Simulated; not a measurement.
# Ni2P2Pr, PBE: a self-consistent calculation at fixed positions

Program: an electronic-structure code (development build), plane waves with its own PAW datasets. The cell is strained, with displaced atoms. It was generated, and needn't be a real material.

## Input

Lengths are in Å, energies in eV and positions fractional. Keys for the starting density, mixing and convergence are left out.

```yaml
crystal:
  lattice:
    - [-0.006038, 3.980253, -0.019441]
    - [3.838588, -0.006038, -0.088377]
    - [2.02242, 2.010458, -4.678315]
  atoms:
    - { symbol: Ni, position: [0.744468, 0.21744, 0.507483] }
    - { symbol: Ni, position: [0.235612, 0.790394, 0.476764] }
    - { symbol: P, position: [0.333223, 0.364291, 0.269624] }
    - { symbol: P, position: [0.661022, 0.657341, 0.743174] }
    - { symbol: Pr, position: [0.981019, 0.003186, 0.011016] }
kpoints:
  mp_grid: { grid: [5, 5, 4], shift: [0.5, 0.5, 0.0] }
magnetization:
  spin_polarized: false
scf:
  occupations: { method: fermi_dirac }
  lower_state_search: "off"
hamiltonian:
  pseudopotentials: { kind: paw }
  xc: pbe
basis:
  ecutwfc: 420
```

## Result

- Free energy: -20129.0798 eV per cell, -4025.8160 eV per atom (its zero depends on the PAW datasets)
- Energy extrapolated to zero smearing: -20128.8880 eV per cell
- Valence electrons: 59
- k-points at the start of the run: 51
- Spin: not polarised

Electrons near each atom are the smooth valence density's integral over a sphere (radii in Å: Ni 1.38, P 1.39, Pr 1.40). The spheres may overlap, only waves up to 11 Å⁻¹ are summed, and the values aren't ionic charges.

| Atom | Electrons |
|---|---|
| Ni 1 | 18.46 |
| Ni 2 | 18.48 |
| P 3 | 5.37 |
| P 4 | 5.35 |
| Pr 5 | 10.56 |

Long-wave Fourier components of the smooth valence density, as its integral over the cell times exp(-iG·r), in electrons:

| h k l | d, Å | Re | Im |
|---|---|---|---|
| 0 0 1 | 4.621 | -23.2 | -2.16 |
| 1 0 1 | 3.669 | -0.61 | 0.04 |
| 1 0 0 | 3.642 | 5.35 | 0.87 |
| 0 1 1 | 3.602 | -0.55 | -0.34 |
| 0 1 0 | 3.486 | 10.6 | -0.10 |
| 1 -1 0 | 2.767 | -17.5 | -1.27 |
| 1 1 1 | 2.757 | -18.3 | -2.40 |
| 0 1 2 | 2.458 | 6.29 | -0.78 |
| 1 0 2 | 2.448 | 10.5 | 0.71 |
| 1 0 -1 | 2.424 | 7.23 | 0.86 |
| 1 1 2 | 2.410 | 28.0 | 3.11 |
| 1 -1 -1 | 2.401 | 27.0 | 1.61 |
| 0 1 -1 | 2.350 | -2.60 | 0.70 |
| 1 -1 1 | 2.347 | 25.6 | 3.27 |

This state isn't known to be the ground state.
